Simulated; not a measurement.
# H3CaNi, PBE: a self-consistent calculation at fixed positions

Program: an electronic-structure code (development build), plane waves with its own PAW datasets. The cell is a slab in vacuum. It was generated, and needn't be a real material.

## Input

Lengths are in Å, energies in eV and positions fractional. Keys for the starting density, mixing and convergence are left out.

```yaml
crystal:
  lattice:
    - [3.592939, 0.0, 0.0]
    - [-0.004187, -3.581244, 0.0]
    - [0.0, 0.0, 18.82637741]
  atoms:
    - { symbol: H, position: [0.018171, 0.017221, 0.54850581] }
    - { symbol: H, position: [0.010046, 0.507148, 0.45758167] }
    - { symbol: H, position: [0.491994, 0.996976, 0.45149419] }
    - { symbol: Ca, position: [0.536532, 0.515531, 0.54757506] }
    - { symbol: Ni, position: [1.8e-05, 0.981837, 0.46296241] }
kpoints:
  mp_grid: { grid: [5, 5, 1], shift: [0.0, 0.0, 0.0] }
magnetization:
  spin_polarized: false
scf:
  occupations: { method: fermi_dirac }
hamiltonian:
  pseudopotentials: { kind: paw }
  xc: pbe
efield:
  axis: 3
  dipole_correction: true
  amplitude: 0.126
basis:
  ecutwfc: 420
```

## Result

- Free energy: -7704.6655 eV per cell, -1540.9331 eV per atom (its zero depends on the PAW datasets)
- Energy extrapolated to zero smearing: -7704.6344 eV per cell
- Valence electrons: 31
- k-points at the start of the run: 13
- Spin: not polarised

Electrons near each atom are the smooth valence density's integral over a sphere (radii in Å: H 0.66, Ca 1.40, Ni 1.38). The spheres may overlap, only waves up to 11 Å⁻¹ are summed, and the values aren't ionic charges.

| Atom | Electrons |
|---|---|
| H 1 | 0.66 |
| H 2 | 0.65 |
| H 3 | 0.64 |
| Ca 4 | 8.44 |
| Ni 5 | 17.68 |

Long-wave Fourier components of the smooth valence density, as its integral over the cell times exp(-iG·r), in electrons:

| h k l | d, Å | Re | Im |
|---|---|---|---|
| 0 0 1 | 18.826 | -29.6 | -1.56 |
| 0 0 2 | 9.413 | 25.6 | 3.21 |
| 0 0 3 | 6.276 | -19.9 | -4.91 |
| 0 0 4 | 4.707 | 13.4 | 6.48 |
| 0 0 5 | 3.765 | -6.87 | -7.75 |
| 1 0 0 | 3.593 | 9.28 | 1.27 |
| 0 1 0 | 3.581 | 9.04 | 2.27 |
| 1 0 1 | 3.529 | -9.49 | -5.99 |
| 1 0 -1 | 3.529 | -8.68 | 3.58 |
| 0 1 1 | 3.518 | -8.59 | -7.04 |
| 0 1 -1 | 3.518 | -9.09 | 2.67 |
| 1 0 2 | 3.357 | 9.27 | 10.1 |
| 1 0 -2 | 3.357 | 7.75 | -8.08 |
| 0 1 2 | 3.347 | 7.76 | 11.2 |

This state isn't known to be the ground state.
